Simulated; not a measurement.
# Sr4F4Bi4S8, BLYP: a self-consistent calculation at fixed positions

Program: an electronic-structure code (development build), plane waves with its own PAW datasets. The cell is a slab in vacuum. It was generated, and needn't be a real material.

## Input

Lengths are in Å, energies in eV and positions fractional. Keys for the starting density, mixing and convergence are left out.

```yaml
crystal:
  lattice:
    - [5.56236, 0.0, 0.0]
    - [-1.904859, 14.07576, 0.0]
    - [0.0, 0.0, 14.406194]
  atoms:
    - { symbol: Sr, position: [0.592341, 0.073414, 0.123692] }
    - { symbol: Sr, position: [0.071642, 0.030955, 0.324541] }
    - { symbol: Sr, position: [0.962805, 0.890116, 0.082538] }
    - { symbol: Sr, position: [0.476173, 0.836085, 0.296647] }
    - { symbol: F, position: [0.773211, 0.010646, 0.017814] }
    - { symbol: F, position: [0.256722, 0.948269, 0.211396] }
    - { symbol: F, position: [0.30662, 0.004793, 0.006311] }
    - { symbol: F, position: [0.752059, 0.954835, 0.201542] }
    - { symbol: Bi, position: [0.380587, 0.619607, 0.035369] }
    - { symbol: Bi, position: [0.815539, 0.586189, 0.224308] }
    - { symbol: Bi, position: [0.215485, 0.334867, 0.171698] }
    - { symbol: Bi, position: [0.685353, 0.297265, 0.375012] }
    - { symbol: S, position: [0.712406, 0.322586, 0.18094] }
    - { symbol: S, position: [0.197592, 0.313125, 0.385393] }
    - { symbol: S, position: [0.795186, 0.618561, 0.035748] }
    - { symbol: S, position: [0.325885, 0.57118, 0.214065] }
    - { symbol: S, position: [0.455617, 0.793475, 0.076436] }
    - { symbol: S, position: [0.876158, 0.751951, 0.270644] }
    - { symbol: S, position: [0.094425, 0.165639, 0.16485] }
    - { symbol: S, position: [0.561329, 0.109521, 0.343234] }
kpoints:
  mp_grid: { grid: [3, 2, 1], shift: [0.0, 0.0, 0.0] }
magnetization:
  spin_polarized: false
scf:
  occupations: { method: fermi_dirac }
  lower_state_search: "off"
hamiltonian:
  pseudopotentials: { kind: paw }
  xc: blyp
basis:
  ecutwfc: 420
```

## Result

- Free energy: -74442.4171 eV per cell, -3722.1209 eV per atom (its zero depends on the PAW datasets)
- Energy extrapolated to zero smearing: -74442.4061 eV per cell
- Valence electrons: 176
- k-points at the start of the run: 4
- Spin: not polarised

Electrons near each atom are the smooth valence density's integral over a sphere (radii in Å: Sr 1.40, F 0.96, Bi 1.40, S 1.32). The spheres may overlap, only waves up to 11 Å⁻¹ are summed, and the values aren't ionic charges.

| Atom | Electrons |
|---|---|
| Sr 1 | 8.22 |
| Sr 2 | 8.04 |
| Sr 3 | 8.06 |
| Sr 4 | 8.02 |
| F 5 | 6.74 |
| F 6 | 6.73 |
| F 7 | 6.66 |
| F 8 | 6.75 |
| Bi 9 | 12.90 |
| Bi 10 | 12.73 |
| Bi 11 | 12.70 |
| Bi 12 | 12.61 |
| S 13 | 5.21 |
| S 14 | 5.16 |
| S 15 | 5.40 |
| S 16 | 5.28 |
| S 17 | 5.29 |
| S 18 | 5.40 |
| S 19 | 5.36 |
| S 20 | 5.27 |

Long-wave Fourier components of the smooth valence density, as the integral over the cell of the density times exp(-iG·r), in electrons:

| h k l | d, Å | Re | Im |
|---|---|---|---|
| 0 0 1 | 14.406 | 48.3 | -118 |
| 0 1 0 | 14.076 | 17.7 | 1.06 |
| 0 1 1 | 10.068 | 2.99 | 15.8 |
| 0 1 -1 | 10.068 | 12.7 | 34.5 |
| 0 0 2 | 7.203 | -22.9 | -27.1 |
| 0 2 0 | 7.038 | 10.7 | -2.38 |
| 0 1 2 | 6.412 | 17.7 | 6.02 |
| 0 1 -2 | 6.412 | -11.8 | 5.88 |
| 0 2 1 | 6.324 | 28.8 | -16.7 |
| 0 2 -1 | 6.324 | 17.0 | -13.8 |
| 1 0 0 | 5.512 | -9.47 | 5.40 |
| 1 -1 0 | 5.384 | 4.33 | 4.38 |
| 1 0 1 | 5.148 | 2.00 | -6.17 |
| 1 0 -1 | 5.148 | -10.9 | -8.51 |

This state isn't known to be the ground state.
